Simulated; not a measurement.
# Li2Ag2Ba, a composed functional: a self-consistent calculation at fixed positions

Program: an electronic-structure code (development build), plane waves with its own PAW datasets. The cell is a known structure type with other elements put in, then strained and with its atoms displaced. It was generated, and needn't be a real material.

## Input

Lengths are in Å, energies in eV and positions fractional. Keys for the starting density, mixing and convergence are left out.

```yaml
crystal:
  lattice:
    - [-0.01377, 4.527916, 0.050054]
    - [4.112715, -0.01377, -0.168084]
    - [2.245632, 2.198659, -5.50491]
  atoms:
    - { symbol: Li, position: [0.394932, 0.417358, 0.215808] }
    - { symbol: Li, position: [0.661423, 0.629789, 0.750356] }
    - { symbol: Ag, position: [0.763942, 0.255139, 0.48177] }
    - { symbol: Ag, position: [0.221658, 0.687315, 0.528691] }
    - { symbol: Ba, position: [0.994716, 0.987002, 0.997012] }
kpoints:
  mp_grid: { grid: [4, 5, 4], shift: [0.5, 0.5, 0.0] }
magnetization:
  spin_polarized: false
scf:
  occupations: { method: fermi_dirac }
  lower_state_search: "off"
hamiltonian:
  pseudopotentials: { kind: paw }
  xc: { exchange: r2scan, correlation: pbe }
basis:
  ecutwfc: 500
```

## Result

- Free energy: -21580.5117 eV per cell, -4316.1023 eV per atom (its zero depends on the PAW datasets)
- Energy extrapolated to zero smearing: -21580.4763 eV per cell
- Valence electrons: 54
- k-points at the start of the run: 40
- Spin: not polarised

Electrons near each atom are the smooth valence density's integral over a sphere (radii in Å: Li 1.40, Ag 1.40, Ba 1.40). The spheres may overlap, only waves up to 11 Å⁻¹ are summed, and the values aren't ionic charges.

| Atom | Electrons |
|---|---|
| Li 1 | 2.86 |
| Li 2 | 3.05 |
| Ag 3 | 18.13 |
| Ag 4 | 18.13 |
| Ba 5 | 7.45 |

Long-wave Fourier components of the smooth valence density, as its integral over the cell times exp(-iG·r), in electrons:

| h k l | d, Å | Re | Im |
|---|---|---|---|
| 0 0 1 | 5.432 | -25.5 | 1.29 |
| 1 0 0 | 4.211 | 6.59 | 0.90 |
| 1 0 1 | 4.147 | 2.24 | 0.52 |
| 0 1 1 | 3.940 | 3.96 | 0.91 |
| 0 1 0 | 3.745 | -4.54 | -0.24 |
| 1 -1 0 | 3.048 | -18.1 | 3.15 |
| 1 1 1 | 3.033 | -17.4 | -5.16 |
| 1 0 -1 | 2.858 | -1.44 | -1.13 |
| 0 1 2 | 2.825 | 7.19 | 0.71 |
| 1 0 2 | 2.799 | 0.80 | 0.32 |
| 1 -1 -1 | 2.743 | 26.0 | -2.57 |
| 0 0 2 | 2.716 | 21.8 | -2.05 |
| 1 1 2 | 2.697 | 26.1 | 4.07 |
| 0 1 -1 | 2.618 | 12.1 | 1.41 |

This state isn't known to be the ground state.
